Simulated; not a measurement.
# CrS, r2SCANh: a self-consistent calculation at fixed positions

Program: an electronic-structure code (development build), plane waves with its own PAW datasets. The cell is a known structure type with other elements put in, at an estimated volume. It was generated, and needn't be a real material.

## Input

Lengths are in Å, energies in eV and positions fractional. Keys for the starting density, mixing and convergence are left out.

```yaml
crystal:
  lattice:
    - [0.0, 2.615964, 2.615964]
    - [2.615964, 0.0, 2.615964]
    - [2.615964, 2.615964, 0.0]
  atoms:
    - { symbol: Cr, position: [0.0, 0.0, 0.0], spin: 3.0 }
    - { symbol: S, position: [0.5, 0.5, 0.5] }
kpoints:
  mp_grid: { grid: [6, 6, 6], shift: [0, 0, 0] }
magnetization:
  spin_polarized: true
scf:
  occupations: { method: fermi_dirac, width: 0.0223 }
hamiltonian:
  pseudopotentials: { kind: paw }
  xc: r2scanh
basis:
  ecutwfc: 500
```

## Result

- Free energy: -4289.5149 eV per cell, -2144.7574 eV per atom (its zero depends on the PAW datasets)
- Energy extrapolated to zero smearing: -4289.5145 eV per cell
- Valence electrons: 20
- k-points at the start of the run: 16
- Spin: collinear
- Total spin moment of the cell: about 4.0 μB

Electrons near each atom are the smooth valence density's integral over a sphere (radii in Å: Cr 1.40, S 1.32). The spheres may overlap, only waves up to 11 Å⁻¹ are summed, and the values aren't ionic charges. The spin moments are the program's own, from other spheres that don't overlap.

| Atom | Electrons | Spin moment, μB |
|---|---|---|
| Cr 1 | 12.93 | 3.69 |
| S 2 | 5.43 | -0.09 |

Long-wave Fourier components of the smooth valence density, as the integral over the cell of the density times exp(-iG·r), in electrons:

| h k l | d, Å | Re | Im |
|---|---|---|---|
| 0 0 1 | 3.021 | 6.73 | 0.00 |
| 0 1 0 | 3.021 | 6.73 | 0.00 |
| 1 0 0 | 3.021 | 6.73 | 0.00 |
| 1 1 1 | 3.021 | 6.73 | 0.00 |
| 0 1 1 | 2.616 | 10.5 | 0.00 |
| 1 0 1 | 2.616 | 10.5 | 0.00 |
| 1 1 0 | 2.616 | 10.6 | 0.00 |
| 0 1 -1 | 1.850 | 6.66 | 0.00 |
| 1 0 -1 | 1.850 | 6.66 | 0.00 |
| 1 1 2 | 1.850 | 6.63 | 0.00 |
| 1 -1 0 | 1.850 | 6.63 | 0.00 |
| 1 2 1 | 1.850 | 6.66 | 0.00 |
| 2 1 1 | 1.850 | 6.66 | 0.00 |
| 0 1 2 | 1.577 | 4.93 | 0.00 |

This state isn't known to be the ground state. A hybrid can settle in a wrong state on a partly filled d or f shell, so these values are doubtful.
